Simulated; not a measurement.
# WNa, a composed functional: a self-consistent calculation at fixed positions

Program: an electronic-structure code (development build), plane waves with its own PAW datasets. The cell is a known structure type with other elements put in, at an estimated volume. It was generated, and needn't be a real material.

## Input

Lengths are in Å, energies in eV and positions fractional. Keys for the starting density, mixing and convergence are left out.

```yaml
crystal:
  lattice:
    - [3.42871973, 0.0, 0.0]
    - [0.0, 3.42871973, 0.0]
    - [0.0, 0.0, 3.42871973]
  atoms:
    - { symbol: W, position: [0.5, 0.5, 0.5] }
    - { symbol: Na, position: [0.0, 0.0, 0.0] }
kpoints:
  mp_grid: { grid: [5, 5, 5], shift: [0.5, 0.5, 0.5] }
magnetization:
  spin_polarized: false
scf:
  occupations: { method: fermi_dirac }
  lower_state_search: "off"
hamiltonian:
  pseudopotentials: { kind: paw }
  xc: { exchange: { rpw86: 0.5, rpbe: 0.5 }, correlation: lyp }
basis:
  ecutwfc: 420
```

## Result

- Free energy: -11904.2429 eV per cell, -5952.1214 eV per atom (its zero depends on the PAW datasets)
- Energy extrapolated to zero smearing: -11904.1787 eV per cell
- Valence electrons: 23
- k-points at the start of the run: 10
- Spin: not polarised

Electrons near each atom are the smooth valence density's integral over a sphere (radii in Å: W 1.40, Na 1.40). The spheres may overlap, only waves up to 11 Å⁻¹ are summed, and the values aren't ionic charges.

| Atom | Electrons |
|---|---|
| W 1 | 11.98 |
| Na 2 | 8.65 |

Long-wave Fourier components of the smooth valence density, as its integral over the cell times exp(-iG·r), in electrons:

| h k l | d, Å | Re | Im |
|---|---|---|---|
| 0 0 1 | 3.429 | -1.30 | 0.00 |
| 0 1 0 | 3.429 | -1.30 | 0.00 |
| 1 0 0 | 3.429 | -1.30 | 0.00 |
| 0 1 1 | 2.425 | 11.4 | 0.00 |
| 0 1 -1 | 2.425 | 11.4 | 0.00 |
| 1 0 1 | 2.425 | 11.4 | 0.00 |
| 1 0 -1 | 2.425 | 11.4 | 0.00 |
| 1 1 0 | 2.425 | 11.4 | 0.00 |
| 1 -1 0 | 2.425 | 11.4 | 0.00 |
| 1 1 1 | 1.980 | 1.49 | 0.00 |
| 1 1 -1 | 1.980 | 1.49 | 0.00 |
| 1 -1 1 | 1.980 | 1.49 | 0.00 |
| 1 -1 -1 | 1.980 | 1.49 | 0.00 |
| 0 0 2 | 1.714 | 7.60 | 0.00 |

This state isn't known to be the ground state.
